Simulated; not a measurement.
# Li4GeAuSnZn, r2SCAN: a self-consistent calculation at fixed positions

Program: an electronic-structure code (development build), plane waves with its own PAW datasets. The cell is a stack of two films. It was generated, and needn't be a real material.

## Input

Lengths are in Å, energies in eV and positions fractional. Keys for the starting density, mixing and convergence are left out.

```yaml
crystal:
  lattice:
    - [4.507506, -0.0252, -0.045645]
    - [-2.275577, 3.863021, 0.017274]
    - [-0.079018, -0.011092, 7.810719]
  atoms:
    - { symbol: Li, position: [0.138825, 0.124786, 0.091247] }
    - { symbol: Li, position: [0.495272, 0.808932, 0.137329] }
    - { symbol: Ge, position: [0.112651, 0.136902, 0.36641] }
    - { symbol: Au, position: [0.815479, 0.514862, 0.243092] }
    - { symbol: Li, position: [0.70224, 0.472114, 0.925955] }
    - { symbol: Li, position: [0.062026, 0.162034, 0.602695] }
    - { symbol: Sn, position: [0.352499, 0.79632, 0.791975] }
    - { symbol: Zn, position: [0.724786, 0.441943, 0.500442] }
kpoints:
  mp_grid: { grid: [5, 5, 3], shift: [0.0, 0.5, 0.5] }
magnetization:
  spin_polarized: false
scf:
  occupations: { method: fermi_dirac }
  lower_state_search: "off"
hamiltonian:
  pseudopotentials: { kind: paw }
  xc: r2scan
basis:
  ecutwfc: 500
```

## Result

- Free energy: -27649.4144 eV per cell, -3456.1768 eV per atom (its zero depends on the PAW datasets)
- Energy extrapolated to zero smearing: -27649.3692 eV per cell
- Valence electrons: 71
- k-points at the start of the run: 38
- Spin: not polarised

Electrons near each atom are the smooth valence density's integral over a sphere (radii in Å: Li 1.40, Ge 1.40, Au 1.40, Sn 1.40, Zn 1.40). The spheres may overlap, only waves up to 11 Å⁻¹ are summed, and the values aren't ionic charges.

| Atom | Electrons |
|---|---|
| Li 1 | 3.08 |
| Li 2 | 2.89 |
| Ge 3 | 13.16 |
| Au 4 | 18.26 |
| Li 5 | 2.87 |
| Li 6 | 3.52 |
| Sn 7 | 12.19 |
| Zn 8 | 11.86 |

Long-wave Fourier components of the smooth valence density, as its integral over the cell times exp(-iG·r), in electrons:

| h k l | d, Å | Re | Im |
|---|---|---|---|
| 0 0 1 | 7.809 | -11.6 | -15.7 |
| 1 -1 0 | 3.909 | -1.42 | -16.8 |
| 0 0 2 | 3.905 | -11.8 | 10.2 |
| 1 0 0 | 3.870 | 7.18 | 6.72 |
| 0 1 0 | 3.850 | -11.5 | -2.70 |
| 1 -1 -1 | 3.518 | 5.49 | 17.8 |
| 1 0 -1 | 3.494 | -20.2 | 10.1 |
| 1 -1 1 | 3.473 | -20.3 | -4.95 |
| 0 1 -1 | 3.458 | 14.3 | 3.11 |
| 0 1 1 | 3.449 | -8.21 | 20.9 |
| 1 0 1 | 3.442 | 5.31 | -19.4 |
| 1 -1 -2 | 2.785 | 8.01 | -4.71 |
| 1 0 -2 | 2.775 | -8.13 | 1.10 |
| 0 1 -2 | 2.746 | -2.30 | -14.6 |

This state isn't known to be the ground state.
